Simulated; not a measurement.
# LaS2Rb, a composed functional: a self-consistent calculation at fixed positions

Program: an electronic-structure code (development build), plane waves with its own PAW datasets. The cell is strained, with displaced atoms. It was generated, and needn't be a real material.

## Input

Lengths are in Å, energies in eV and positions fractional. Keys for the starting density, mixing and convergence are left out.

```yaml
crystal:
  lattice:
    - [4.335035, -0.075725, 0.132179]
    - [-2.233097, 3.749791, -0.008645]
    - [-1.954208, 1.393186, 7.690247]
  atoms:
    - { symbol: La, position: [0.481524, 0.47958, 0.506677] }
    - { symbol: S, position: [0.301602, 0.788244, 0.729558] }
    - { symbol: S, position: [0.778329, 0.234652, 0.299081] }
    - { symbol: Rb, position: [0.061782, 0.063867, 0.983224] }
kpoints:
  mp_grid: { grid: [3, 3, 2], shift: [0, 0, 0] }
magnetization:
  spin_polarized: false
scf:
  occupations: { method: fermi_dirac }
hamiltonian:
  pseudopotentials: { kind: paw }
  xc:
    exchange: pbe
    correlation: pbe
    exx: { coeff: 0.474, omega: 0.111 }
basis:
  ecutwfc: 420
```

## Result

The hybrid ran on the mesh above. Its free energy and density were then corrected to a 5×5×3 mesh, by adding the change that a PBE run showed between the two meshes.

- Free energy: -11345.3081 eV per cell, -2836.3270 eV per atom (its zero depends on the PAW datasets)
- Valence electrons: 32
- k-points at the start of the run: 10
- Spin: not polarised

Electrons near each atom are the smooth valence density's integral over a sphere (radii in Å: La 1.40, S 1.32, Rb 1.40). The spheres may overlap, only waves up to 11 Å⁻¹ are summed, and the values aren't ionic charges.

| Atom | Electrons |
|---|---|
| La 1 | 8.01 |
| S 2 | 5.39 |
| S 3 | 5.36 |
| Rb 4 | 7.49 |

Long-wave Fourier components of the smooth valence density, as its integral over the cell times exp(-iG·r), in electrons:

| h k l | d, Å | Re | Im |
|---|---|---|---|
| 0 0 1 | 7.723 | -3.69 | 1.40 |
| 0 0 2 | 3.862 | 4.02 | 1.92 |
| 1 -1 -1 | 3.726 | 0.88 | -0.72 |
| 1 0 0 | 3.673 | -0.89 | -2.48 |
| 1 -1 0 | 3.650 | 3.28 | 1.30 |
| 0 1 0 | 3.644 | 0.89 | -2.77 |
| 0 1 1 | 3.566 | 2.96 | 0.11 |
| 1 0 -1 | 3.439 | 2.81 | -0.51 |
| 1 0 1 | 3.207 | 14.4 | -3.00 |
| 1 -1 -2 | 3.123 | 14.0 | -0.55 |
| 0 1 -1 | 3.079 | 13.1 | -1.29 |
| 1 -1 1 | 2.993 | 1.86 | 0.21 |
| 0 1 2 | 2.942 | 1.55 | -1.34 |
| 1 0 -2 | 2.790 | 2.00 | -3.00 |

This state isn't known to be the ground state.
